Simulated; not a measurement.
# Hf2Te2Ge2, PBE: a self-consistent calculation at fixed positions

Program: an electronic-structure code (development build), plane waves with its own PAW datasets. The cell matches entry 1538440 of the Crystallography Open Database, at 0.993 times its volume per atom.

## Input

Lengths are in Å, energies in eV and positions fractional. Keys for the starting density, mixing and convergence are left out.

```yaml
crystal:
  lattice:
    - [3.860801, 0.0, 0.0]
    - [0.0, 3.860801, 0.0]
    - [0.0, 0.0, 8.479795]
  atoms:
    - { symbol: Hf, position: [0.0, 0.5, 0.241] }
    - { symbol: Hf, position: [0.5, 0.0, 0.759] }
    - { symbol: Te, position: [0.0, 0.5, 0.62] }
    - { symbol: Te, position: [0.5, 0.0, 0.38] }
    - { symbol: Ge, position: [0.0, 0.0, 0.0] }
    - { symbol: Ge, position: [0.5, 0.5, 0.0] }
kpoints:
  mp_grid: { grid: [5, 5, 2], shift: [0.0, 0.0, 0.0] }
magnetization:
  spin_polarized: false
scf:
  occupations: { method: fermi_dirac }
  lower_state_search: "off"
hamiltonian:
  pseudopotentials: { kind: paw }
  xc: pbe
basis:
  ecutwfc: 420
```

## Result

- Free energy: -53996.4626 eV per cell, -8999.4104 eV per atom (its zero depends on the PAW datasets)
- Energy extrapolated to zero smearing: -53996.4311 eV per cell
- Valence electrons: 112
- k-points at the start of the run: 12
- Spin: not polarised

Electrons near each atom are the smooth valence density's integral over a sphere (radii in Å: Hf 1.40, Te 1.40, Ge 1.40). The spheres may overlap, only waves up to 11 Å⁻¹ are summed, and the values aren't ionic charges.

| Atom | Electrons |
|---|---|
| Hf 1 | 23.97 |
| Hf 2 | 23.97 |
| Te 3 | 14.28 |
| Te 4 | 14.28 |
| Ge 5 | 13.15 |
| Ge 6 | 13.15 |

Long-wave Fourier components of the smooth valence density, as its integral over the cell times exp(-iG·r), in electrons:

| h k l | d, Å | Re | Im |
|---|---|---|---|
| 0 0 1 | 8.480 | 7.70 | 0.00 |
| 0 0 2 | 4.240 | -17.0 | 0.00 |
| 0 1 1 | 3.514 | 0.00 | 23.5 |
| 0 1 -1 | 3.514 | 0.00 | -23.5 |
| 1 0 1 | 3.514 | 0.00 | -23.5 |
| 1 0 -1 | 3.514 | 0.00 | 23.5 |
| 0 1 2 | 2.855 | 0.00 | 21.8 |
| 0 1 -2 | 2.855 | 0.00 | -21.8 |
| 1 0 2 | 2.855 | 0.00 | -21.8 |
| 1 0 -2 | 2.855 | 0.00 | 21.8 |
| 0 0 3 | 2.827 | 24.2 | 0.00 |
| 1 1 0 | 2.730 | -31.4 | 0.00 |
| 1 -1 0 | 2.730 | -31.4 | 0.00 |
| 1 1 1 | 2.599 | 27.9 | 0.00 |

This state isn't known to be the ground state.
